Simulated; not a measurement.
# I3GaCu, r2SCAN +U: a self-consistent calculation at fixed positions

Program: an electronic-structure code (development build), plane waves with its own PAW datasets. The cell is a crystal's, with a point defect. It was generated, and needn't be a real material.

## Input

Lengths are in Å, energies in eV and positions fractional. Keys for the starting density, mixing and convergence are left out.

```yaml
crystal:
  lattice:
    - [-4.1e-05, 6.204728, 0.001377]
    - [6.199857, -4.1e-05, -0.001818]
    - [3.101614, 3.10105, -5.824958]
  atoms:
    - { symbol: I, position: [0.633226, 0.630128, 0.246597] }
    - { symbol: I, position: [0.382044, 0.86744, 0.760617] }
    - { symbol: I, position: [0.111377, 0.12472, 0.244606] }
    - { symbol: Ga, position: [0.749887, 0.236803, 0.501899] }
    - { symbol: Cu, position: [0.493231, 0.502113, 0.998718] }
kpoints:
  mp_grid: { grid: [4, 4, 3], shift: [0.0, 0.0, 0.5] }
magnetization:
  spin_polarized: false
scf:
  occupations: { method: fermi_dirac }
  lower_state_search: "off"
hamiltonian:
  pseudopotentials: { kind: paw }
  xc: r2scan
  hubbard:
    projectors: all-electron-ortho-atomic
    sites: [{ species: Cu, l: d, u_eff: 2.16 }]
basis:
  ecutwfc: 500
```

## Result

- Free energy: -33005.7860 eV per cell, -6601.1572 eV per atom (its zero depends on the PAW datasets)
- Energy extrapolated to zero smearing: -33005.7206 eV per cell
- Valence electrons: 83
- k-points at the start of the run: 26
- Spin: not polarised

Electrons near each atom are the smooth valence density's integral over a sphere (radii in Å: I 1.40, Ga 1.40, Cu 1.40). The spheres may overlap, only waves up to 11 Å⁻¹ are summed, and the values aren't ionic charges.

| Atom | Electrons |
|---|---|
| I 1 | 15.10 |
| I 2 | 15.15 |
| I 3 | 15.13 |
| Ga 4 | 11.86 |
| Cu 5 | 18.27 |

Eigenvalues of the Hubbard occupation matrices (for one spin):

- Cu 5 3d: 0.99 0.99 0.99 0.99 1.00

Long-wave Fourier components of the smooth valence density, as its integral over the cell times exp(-iG·r), in electrons:

| h k l | d, Å | Re | Im |
|---|---|---|---|
| 0 0 1 | 5.825 | 7.78 | -14.3 |
| 1 0 0 | 5.477 | -26.4 | 2.26 |
| 1 0 1 | 5.475 | -6.92 | -24.7 |
| 0 1 1 | 5.474 | -27.5 | 21.2 |
| 0 1 0 | 5.472 | -6.47 | -0.09 |
| 1 -1 0 | 4.386 | 19.0 | 3.91 |
| 1 1 1 | 4.386 | -6.98 | -1.73 |
| 1 -1 -1 | 3.505 | 25.5 | 34.3 |
| 1 1 2 | 3.504 | 25.4 | 35.1 |
| 1 1 0 | 3.503 | 25.2 | -32.9 |
| 1 -1 1 | 3.502 | 24.7 | -33.9 |
| 1 0 -1 | 3.292 | -23.8 | -1.39 |
| 0 1 2 | 3.292 | -23.4 | -16.8 |
| 1 0 2 | 3.291 | -6.98 | 13.4 |

This state isn't known to be the ground state.
